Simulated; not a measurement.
# N2CCl2Sr2, PBE: a self-consistent calculation at fixed positions

Program: an electronic-structure code (development build), plane waves with its own PAW datasets. The cell is strained, with displaced atoms. It was generated, and needn't be a real material.

## Input

Lengths are in Å, energies in eV and positions fractional. Keys for the starting density, mixing and convergence are left out.

```yaml
crystal:
  lattice:
    - [-0.097781, 4.193077, -0.00528]
    - [4.890575, -2.207211, -0.012259]
    - [1.017296, -0.013824, -7.443275]
  atoms:
    - { symbol: "N", position: [0.121998, 0.238414, 0.556133] }
    - { symbol: "N", position: [0.884001, 0.773371, 0.446599] }
    - { symbol: C, position: [0.000496, 0.001245, 0.501181] }
    - { symbol: Cl, position: [0.370038, 0.744918, 0.848934] }
    - { symbol: Cl, position: [0.632101, 0.264581, 0.14579] }
    - { symbol: Sr, position: [0.317953, 0.633571, 0.270686] }
    - { symbol: Sr, position: [0.678886, 0.361162, 0.728862] }
kpoints:
  mp_grid: { grid: [5, 4, 3], shift: [0.5, 0.0, 0.0] }
magnetization:
  spin_polarized: false
scf:
  occupations: { method: fermi_dirac }
  lower_state_search: "off"
hamiltonian:
  pseudopotentials: { kind: paw }
  xc: pbe
basis:
  ecutwfc: 420
```

## Result

- Free energy: -10277.3827 eV per cell, -1468.1975 eV per atom (its zero depends on the PAW datasets)
- Energy extrapolated to zero smearing: -10277.3827 eV per cell
- Valence electrons: 48
- k-points at the start of the run: 31
- Spin: not polarised

Electrons near each atom are the smooth valence density's integral over a sphere (radii in Å: N 1.02, C 1.06, Cl 1.28, Sr 1.40). The spheres may overlap, only waves up to 11 Å⁻¹ are summed, and the values aren't ionic charges.

| Atom | Electrons |
|---|---|
| N 1 | 5.25 |
| N 2 | 5.33 |
| C 3 | 5.10 |
| Cl 4 | 6.25 |
| Cl 5 | 6.25 |
| Sr 6 | 8.01 |
| Sr 7 | 8.02 |

Long-wave Fourier components of the smooth valence density, as the integral over the cell of the density times exp(-iG·r), in electrons:

| h k l | d, Å | Re | Im |
|---|---|---|---|
| 0 0 1 | 7.440 | -7.29 | 0.24 |
| 0 1 0 | 4.791 | -5.82 | -0.21 |
| 0 1 1 | 4.309 | 1.37 | 0.28 |
| 1 -1 0 | 3.905 | -2.51 | 0.01 |
| 0 1 -1 | 3.796 | -6.80 | -0.33 |
| 1 0 0 | 3.776 | -2.63 | -0.13 |
| 0 0 2 | 3.720 | -4.96 | -0.26 |
| 1 -1 -1 | 3.537 | -14.3 | -0.05 |
| 1 0 1 | 3.447 | -13.5 | 0.04 |
| 1 -1 1 | 3.384 | -7.67 | -0.45 |
| 1 0 -1 | 3.292 | -7.43 | 0.33 |
| 0 1 2 | 3.158 | -4.76 | 0.24 |
| 1 -1 -2 | 2.769 | 13.9 | -0.03 |
| 0 1 -2 | 2.759 | 19.6 | -0.36 |

This state isn't known to be the ground state.
